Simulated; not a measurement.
# Ce2B4Ru3, PBE: a self-consistent calculation at fixed positions

Program: an electronic-structure code (development build), plane waves with its own PAW datasets. The cell is a crystal's, with a point defect. It was generated, and needn't be a real material.

## Input

Lengths are in Å, energies in eV and positions fractional. Keys for the starting density, mixing and convergence are left out.

```yaml
crystal:
  lattice:
    - [-3.077568, 4.63056, 0.053802]
    - [3.133456, 0.09958, 4.981512]
    - [3.252441, 4.75579, 0.012984]
  atoms:
    - { symbol: Ce, position: [0.253819, 0.50902, 0.240801] }
    - { symbol: B, position: [0.562804, 0.501043, 0.574781] }
    - { symbol: B, position: [0.934205, 0.503673, 0.925391] }
    - { symbol: B, position: [0.316496, 0.006482, 0.304154] }
    - { symbol: B, position: [0.691121, 0.005001, 0.682533] }
    - { symbol: Ce, position: [0.99818, 0.003234, 0.993151] }
    - { symbol: Ru, position: [0.884593, 0.767769, 0.61964] }
    - { symbol: Ru, position: [0.603088, 0.226905, 0.889036] }
    - { symbol: Ru, position: [0.368734, 0.727901, 0.630378] }
kpoints:
  mp_grid: { grid: [4, 4, 4], shift: [0.5, 0.0, 0.0] }
magnetization:
  spin_polarized: false
scf:
  occupations: { method: fermi_dirac }
  lower_state_search: "off"
hamiltonian:
  pseudopotentials: { kind: paw }
  xc: pbe
basis:
  ecutwfc: 420
```

## Result

- Free energy: -31412.6477 eV per cell, -3490.2942 eV per atom (its zero depends on the PAW datasets)
- Energy extrapolated to zero smearing: -31412.4181 eV per cell
- Valence electrons: 84
- k-points at the start of the run: 32
- Spin: not polarised

Electrons near each atom are the smooth valence density's integral over a sphere (radii in Å: Ce 1.40, B 1.15, Ru 1.40). The spheres may overlap, only waves up to 11 Å⁻¹ are summed, and the values aren't ionic charges.

| Atom | Electrons |
|---|---|
| Ce 1 | 9.25 |
| B 2 | 2.96 |
| B 3 | 2.86 |
| B 4 | 2.96 |
| B 5 | 2.94 |
| Ce 6 | 9.31 |
| Ru 7 | 15.65 |
| Ru 8 | 15.59 |
| Ru 9 | 15.54 |

Long-wave Fourier components of the smooth valence density, as its integral over the cell times exp(-iG·r), in electrons:

| h k l | d, Å | Re | Im |
|---|---|---|---|
| 0 1 0 | 5.001 | 1.63 | 13.3 |
| 0 0 1 | 4.717 | -1.69 | 21.0 |
| 0 1 1 | 4.706 | -2.17 | -21.0 |
| 1 0 1 | 4.690 | -13.2 | -0.09 |
| 1 0 0 | 4.617 | -3.52 | 0.98 |
| 1 -1 0 | 4.546 | -1.95 | -1.53 |
| 1 1 1 | 3.447 | 1.37 | 10.7 |
| 1 -1 1 | 3.396 | 3.03 | -9.82 |
| 1 -1 -1 | 3.163 | -10.0 | -1.79 |
| 0 1 -1 | 2.832 | 10.9 | -23.4 |
| 0 2 1 | 2.825 | 10.9 | -22.7 |
| 1 1 0 | 2.824 | 10.1 | 13.5 |
| 1 -2 0 | 2.776 | 11.2 | -12.8 |
| 1 1 2 | 2.744 | 0.55 | -1.62 |

This state isn't known to be the ground state.
